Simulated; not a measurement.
# RbCrCl3, a composed functional: a self-consistent calculation at fixed positions

Program: an electronic-structure code (development build), plane waves with its own PAW datasets. The cell is a known structure type with other elements put in, at an estimated volume. It was generated, and needn't be a real material.

## Input

Lengths are in Å, energies in eV and positions fractional. Keys for the starting density, mixing and convergence are left out.

```yaml
crystal:
  lattice:
    - [4.690569, 0.0, 0.0]
    - [0.0, 4.690569, 0.0]
    - [0.0, 0.0, 5.049154]
  atoms:
    - { symbol: Rb, position: [0.0, 0.0, 0.0] }
    - { symbol: Cr, position: [0.5, 0.5, 0.5251], spin: 3.0 }
    - { symbol: Cl, position: [0.5, 0.5, 0.9509] }
    - { symbol: Cl, position: [0.5, 0.0, 0.4742] }
    - { symbol: Cl, position: [0.0, 0.5, 0.4742] }
kpoints:
  mp_grid: { grid: [2, 2, 2], shift: [0, 0, 0] }
magnetization:
  spin_polarized: true
scf:
  occupations: { method: fermi_dirac, width: 0.0109 }
  lower_state_search: full
hamiltonian:
  pseudopotentials: { kind: paw }
  xc:
    exchange: hjs_pbesol
    correlation: pbesol
    exx: { coeff: 0.293, omega: 0.214 }
basis:
  ecutwfc: 420
```

## Result

The hybrid ran on the mesh above. Its free energy and density were then corrected to a 4×4×4 mesh, by adding the change that a PBEsol run showed between the two meshes.

- Free energy: -9806.0842 eV per cell, -1961.2168 eV per atom (its zero depends on the PAW datasets)
- Valence electrons: 44
- Spin: collinear
- Total spin moment of the cell: about 4.0 μB

Electrons near each atom are the smooth valence density's integral over a sphere (radii in Å: Rb 1.40, Cr 1.40, Cl 1.28). The spheres may overlap, only waves up to 11 Å⁻¹ are summed, and the values aren't ionic charges. The spin moments are the program's own, from other spheres that don't overlap.

| Atom | Electrons | Spin moment, μB |
|---|---|---|
| Rb 1 | 7.47 | 0.00 |
| Cr 2 | 13.48 | 3.24 |
| Cl 3 | 6.37 | 0.01 |
| Cl 4 | 6.35 | 0.01 |
| Cl 5 | 6.35 | 0.01 |

Long-wave Fourier components of the smooth valence density, as its integral over the cell times exp(-iG·r), in electrons:

| h k l | d, Å | Re | Im |
|---|---|---|---|
| 0 0 1 | 5.049 | -10.8 | 1.77 |
| 0 1 0 | 4.691 | -10.6 | 0.00 |
| 1 0 0 | 4.691 | -10.6 | 0.00 |
| 0 1 1 | 3.437 | 10.8 | -2.91 |
| 0 1 -1 | 3.437 | 10.8 | 2.91 |
| 1 0 1 | 3.437 | 10.8 | -2.91 |
| 1 0 -1 | 3.437 | 10.8 | 2.91 |
| 1 1 0 | 3.317 | 10.6 | 0.00 |
| 1 -1 0 | 3.317 | 10.6 | 0.00 |
| 1 1 1 | 2.772 | 4.07 | 3.40 |
| 1 1 -1 | 2.772 | 4.07 | -3.40 |
| 1 -1 1 | 2.772 | 4.07 | 3.40 |
| 1 -1 -1 | 2.772 | 4.07 | -3.40 |
| 0 0 2 | 2.525 | 18.2 | 0.61 |

This state isn't known to be the ground state.
